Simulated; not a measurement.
# NBa2Gd, PBEsol: a self-consistent calculation at fixed positions

Program: an electronic-structure code (development build), plane waves with its own PAW datasets. The cell is a known structure type with other elements put in, at an estimated volume. It was generated, and needn't be a real material.

## Input

Lengths are in Å, energies in eV and positions fractional. Keys for the starting density, mixing and convergence are left out.

```yaml
crystal:
  lattice:
    - [4.388212, 0.0, 0.0]
    - [-2.194106, 3.800305, 0.0]
    - [0.0, -2.533533, 7.445572]
  atoms:
    - { symbol: "N", position: [0.5, 0.0, 0.5] }
    - { symbol: Ba, position: [0.24004, 0.48008, 0.72012] }
    - { symbol: Ba, position: [0.75996, 0.51992, 0.27988] }
    - { symbol: Gd, position: [0.0, 0.0, 0.0] }
kpoints:
  mp_grid: { grid: [5, 5, 3], shift: [0.0, 0.0, 0.0] }
magnetization:
  spin_polarized: false
scf:
  occupations: { method: fermi_dirac }
  lower_state_search: "off"
hamiltonian:
  pseudopotentials: { kind: paw }
  xc: pbesol
basis:
  ecutwfc: 420
```

## Result

- Free energy: -21323.2071 eV per cell, -5330.8018 eV per atom (its zero depends on the PAW datasets)
- Energy extrapolated to zero smearing: -21322.7255 eV per cell
- Valence electrons: 43
- k-points at the start of the run: 24
- Spin: not polarised

Electrons near each atom are the smooth valence density's integral over a sphere (radii in Å: N 1.02, Ba 1.40, Gd 1.40). The spheres may overlap, only waves up to 11 Å⁻¹ are summed, and the values aren't ionic charges.

| Atom | Electrons |
|---|---|
| N 1 | 4.39 |
| Ba 2 | 7.42 |
| Ba 3 | 7.42 |
| Gd 4 | 16.00 |

Long-wave Fourier components of the smooth valence density, as its integral over the cell times exp(-iG·r), in electrons:

| h k l | d, Å | Re | Im |
|---|---|---|---|
| 0 0 1 | 7.446 | 8.27 | 0.00 |
| 1 0 0 | 3.747 | 8.76 | 0.00 |
| 1 -1 0 | 3.747 | 8.76 | 0.00 |
| 0 1 -1 | 3.747 | 8.76 | 0.00 |
| 0 0 2 | 3.723 | 7.72 | 0.00 |
| 1 0 -1 | 3.598 | 6.95 | 0.00 |
| 1 -1 1 | 3.598 | 6.95 | 0.00 |
| 0 1 0 | 3.598 | 6.95 | 0.00 |
| 1 0 1 | 3.142 | 21.6 | 0.00 |
| 1 -1 -1 | 3.142 | 21.6 | 0.00 |
| 0 1 -2 | 3.142 | 21.6 | 0.00 |
| 1 0 -2 | 2.895 | 8.96 | 0.00 |
| 1 -1 2 | 2.895 | 8.96 | 0.00 |
| 0 1 1 | 2.895 | 8.96 | 0.00 |

This state isn't known to be the ground state.
